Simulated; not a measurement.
# I6Bi2, a composed functional: a self-consistent calculation at fixed positions

Program: an electronic-structure code (development build), plane waves with its own PAW datasets. The cell is a crystal's, with a point defect. It was generated, and needn't be a real material.

## Input

Lengths are in Å, energies in eV and positions fractional. Keys for the starting density, mixing and convergence are left out.

```yaml
crystal:
  lattice:
    - [3.55339, 6.360015, 0.001991]
    - [-3.769743, 6.484926, 0.063092]
    - [0.015975, -4.247121, 6.86987]
  atoms:
    - { symbol: I, position: [0.090806, 0.127258, 0.486991] }
    - { symbol: Bi, position: [0.837428, 0.807601, 0.527821] }
    - { symbol: Bi, position: [0.491484, 0.08053, 0.26571] }
    - { symbol: I, position: [0.719401, 0.405454, 0.213768] }
    - { symbol: I, position: [0.071003, 0.771183, 0.240204] }
    - { symbol: I, position: [0.62238, 0.915873, 0.757336] }
    - { symbol: I, position: [0.328067, 0.550539, 0.760879] }
    - { symbol: I, position: [0.923905, 0.320499, 0.787946] }
kpoints:
  mp_grid: { grid: [3, 3, 3], shift: [0.0, 0.5, 0.0] }
magnetization:
  spin_polarized: false
scf:
  occupations: { method: fermi_dirac }
  lower_state_search: "off"
hamiltonian:
  pseudopotentials: { kind: paw }
  xc: { exchange: { pbe: 0.77, rpbe: 0.23 }, correlation: pbesol }
basis:
  ecutwfc: 420
```

## Result

- Free energy: -69980.9486 eV per cell, -8747.6186 eV per atom (its zero depends on the PAW datasets)
- Energy extrapolated to zero smearing: -69980.8309 eV per cell
- Valence electrons: 132
- k-points at the start of the run: 14
- Spin: not polarised

Electrons near each atom are the smooth valence density's integral over a sphere (radii in Å: I 1.40, Bi 1.40). The spheres may overlap, only waves up to 11 Å⁻¹ are summed, and the values aren't ionic charges.

| Atom | Electrons |
|---|---|
| I 1 | 15.15 |
| Bi 2 | 12.83 |
| Bi 3 | 12.68 |
| I 4 | 15.04 |
| I 5 | 15.12 |
| I 6 | 15.20 |
| I 7 | 15.04 |
| I 8 | 15.08 |

Long-wave Fourier components of the smooth valence density, as its integral over the cell times exp(-iG·r), in electrons:

| h k l | d, Å | Re | Im |
|---|---|---|---|
| 0 0 1 | 6.891 | -19.3 | 3.39 |
| 0 1 0 | 6.194 | 7.57 | 0.18 |
| 1 1 -1 | 6.114 | 3.50 | 11.5 |
| 1 0 0 | 5.983 | 12.1 | 14.0 |
| 1 1 0 | 5.477 | -0.32 | 1.68 |
| 0 1 -1 | 5.427 | -17.9 | 4.39 |
| 1 0 -1 | 5.382 | -15.2 | 4.34 |
| 0 1 1 | 4.072 | -17.9 | -9.79 |
| 1 1 -2 | 4.007 | -11.8 | -7.85 |
| 1 0 1 | 3.970 | -11.5 | -1.24 |
| 1 2 -1 | 3.750 | -12.2 | 21.3 |
| 1 -1 0 | 3.660 | -6.03 | 4.01 |
| 2 1 -1 | 3.641 | -25.8 | 22.3 |
| 1 1 1 | 3.491 | 10.3 | -9.21 |

This state isn't known to be the ground state.
